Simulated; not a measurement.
# Li2Zn2Sn2, a composed functional: a self-consistent calculation at fixed positions

Program: an electronic-structure code (development build), plane waves with its own PAW datasets. The cell is a known structure type with other elements put in, then strained and with its atoms displaced. It was generated, and needn't be a real material.

## Input

Lengths are in Å, energies in eV and positions fractional. Keys for the starting density, mixing and convergence are left out.

```yaml
crystal:
  lattice:
    - [2.266403, 3.803255, -0.011638]
    - [-2.124532, 3.721346, -0.019915]
    - [0.01331, -0.029295, 6.895182]
  atoms:
    - { symbol: Li, position: [0.997926, 0.006543, 0.253645] }
    - { symbol: Li, position: [0.020304, 0.002315, 0.747409] }
    - { symbol: Zn, position: [0.328884, 0.310393, 0.06351] }
    - { symbol: Zn, position: [0.659332, 0.668331, 0.580119] }
    - { symbol: Sn, position: [0.360036, 0.313735, 0.482037] }
    - { symbol: Sn, position: [0.67483, 0.662207, 0.96006] }
kpoints:
  mp_grid: { grid: [3, 3, 2], shift: [0, 0, 0] }
magnetization:
  spin_polarized: false
scf:
  occupations: { method: fermi_dirac, width: 0.1244 }
hamiltonian:
  pseudopotentials: { kind: paw }
  xc:
    exchange: pbe
    correlation: pbe
    exx: { coeff: 0.342, omega: 0.243 }
basis:
  ecutwfc: 420
```

## Result

The hybrid ran on the mesh above. Its free energy and density were then corrected to a 5×5×3 mesh, by adding the change that a PBE run showed between the two meshes.

- Free energy: -19108.0382 eV per cell, -3184.6730 eV per atom (its zero depends on the PAW datasets)
- Valence electrons: 58
- k-points at the start of the run: 10
- Spin: not polarised

Electrons near each atom are the smooth valence density's integral over a sphere (radii in Å: Li 1.40, Zn 1.40, Sn 1.40). The spheres may overlap, only waves up to 11 Å⁻¹ are summed, and the values aren't ionic charges.

| Atom | Electrons |
|---|---|
| Li 1 | 2.58 |
| Li 2 | 2.70 |
| Zn 3 | 11.35 |
| Zn 4 | 11.47 |
| Sn 5 | 12.35 |
| Sn 6 | 12.40 |

Long-wave Fourier components of the smooth valence density, as its integral over the cell times exp(-iG·r), in electrons:

| h k l | d, Å | Re | Im |
|---|---|---|---|
| 0 0 1 | 6.895 | 0.09 | 2.73 |
| 1 0 0 | 3.854 | -16.2 | 0.60 |
| 1 1 0 | 3.760 | -15.8 | -1.16 |
| 0 1 0 | 3.730 | -12.8 | -1.31 |
| 0 0 2 | 3.447 | 24.1 | -7.74 |
| 1 0 -1 | 3.365 | 11.2 | 1.75 |
| 1 0 1 | 3.363 | -7.22 | -0.36 |
| 1 1 -1 | 3.313 | -11.5 | -1.45 |
| 0 1 -1 | 3.291 | 9.39 | 2.51 |
| 1 1 1 | 3.289 | 7.31 | -2.37 |
| 0 1 1 | 3.270 | -10.1 | -0.65 |
| 1 0 -2 | 2.571 | -14.1 | -4.50 |
| 1 0 2 | 2.568 | -16.4 | 2.72 |
| 1 1 -2 | 2.552 | -14.9 | -2.50 |

This state isn't known to be the ground state.
